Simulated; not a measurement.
# I6La2, r2SCAN: a self-consistent calculation at fixed positions

Program: an electronic-structure code (development build), plane waves with its own PAW datasets. The cell is a known structure type with other elements put in, at an estimated volume. It was generated, and needn't be a real material.

## Input

Lengths are in Å, energies in eV and positions fractional. Keys for the starting density, mixing and convergence are left out.

```yaml
crystal:
  lattice:
    - [7.546274, 0.0, 0.0]
    - [-3.773137, 6.535272, 0.0]
    - [-3.773137, 2.178424, 7.015664]
  atoms:
    - { symbol: I, position: [0.07123, 0.58246, 0.24936] }
    - { symbol: I, position: [0.41754, 0.23941, 0.24936] }
    - { symbol: I, position: [0.76059, 0.92877, 0.24936] }
    - { symbol: I, position: [0.92877, 0.41754, 0.75064] }
    - { symbol: I, position: [0.58246, 0.76059, 0.75064] }
    - { symbol: I, position: [0.23941, 0.07123, 0.75064] }
    - { symbol: La, position: [0.16627, 0.83373, 0.49881] }
    - { symbol: La, position: [0.83373, 0.16627, 0.50119] }
kpoints:
  mp_grid: { grid: [3, 3, 3], shift: [0.0, 0.0, 0.5] }
magnetization:
  spin_polarized: false
scf:
  occupations: { method: fermi_dirac }
  lower_state_search: "off"
hamiltonian:
  pseudopotentials: { kind: paw }
  xc: r2scan
basis:
  ecutwfc: 500
```

## Result

- Free energy: -57710.6518 eV per cell, -7213.8315 eV per atom (its zero depends on the PAW datasets)
- Energy extrapolated to zero smearing: -57710.6518 eV per cell
- Valence electrons: 124
- k-points at the start of the run: 6
- Spin: not polarised

Electrons near each atom are the smooth valence density's integral over a sphere (radii in Å: I 1.40, La 1.40). The spheres may overlap, only waves up to 11 Å⁻¹ are summed, and the values aren't ionic charges.

| Atom | Electrons |
|---|---|
| I 1 | 15.18 |
| I 2 | 15.18 |
| I 3 | 15.18 |
| I 4 | 15.18 |
| I 5 | 15.18 |
| I 6 | 15.18 |
| La 7 | 8.22 |
| La 8 | 8.22 |

Long-wave Fourier components of the smooth valence density, as the integral over the cell of the density times exp(-iG·r), in electrons:

| h k l | d, Å | Re | Im |
|---|---|---|---|
| 0 0 1 | 7.016 | -17.1 | 0.00 |
| 0 1 0 | 6.241 | 11.2 | 0.00 |
| 1 0 0 | 6.241 | 11.2 | 0.00 |
| 1 -1 -1 | 6.241 | 11.2 | 0.00 |
| 0 1 1 | 5.552 | -9.58 | 0.00 |
| 1 -1 0 | 5.552 | -9.58 | 0.00 |
| 1 0 -1 | 5.552 | -9.58 | 0.00 |
| 1 0 1 | 4.098 | -4.29 | 0.00 |
| 0 1 -1 | 4.098 | -4.29 | 0.00 |
| 1 -1 -2 | 4.098 | -4.29 | 0.00 |
| 1 1 0 | 3.773 | -24.9 | 0.00 |
| 1 -2 -1 | 3.773 | -24.9 | 0.00 |
| 2 -1 -1 | 3.773 | -24.9 | 0.00 |
| 0 1 2 | 3.539 | 2.62 | 0.00 |

This state isn't known to be the ground state.
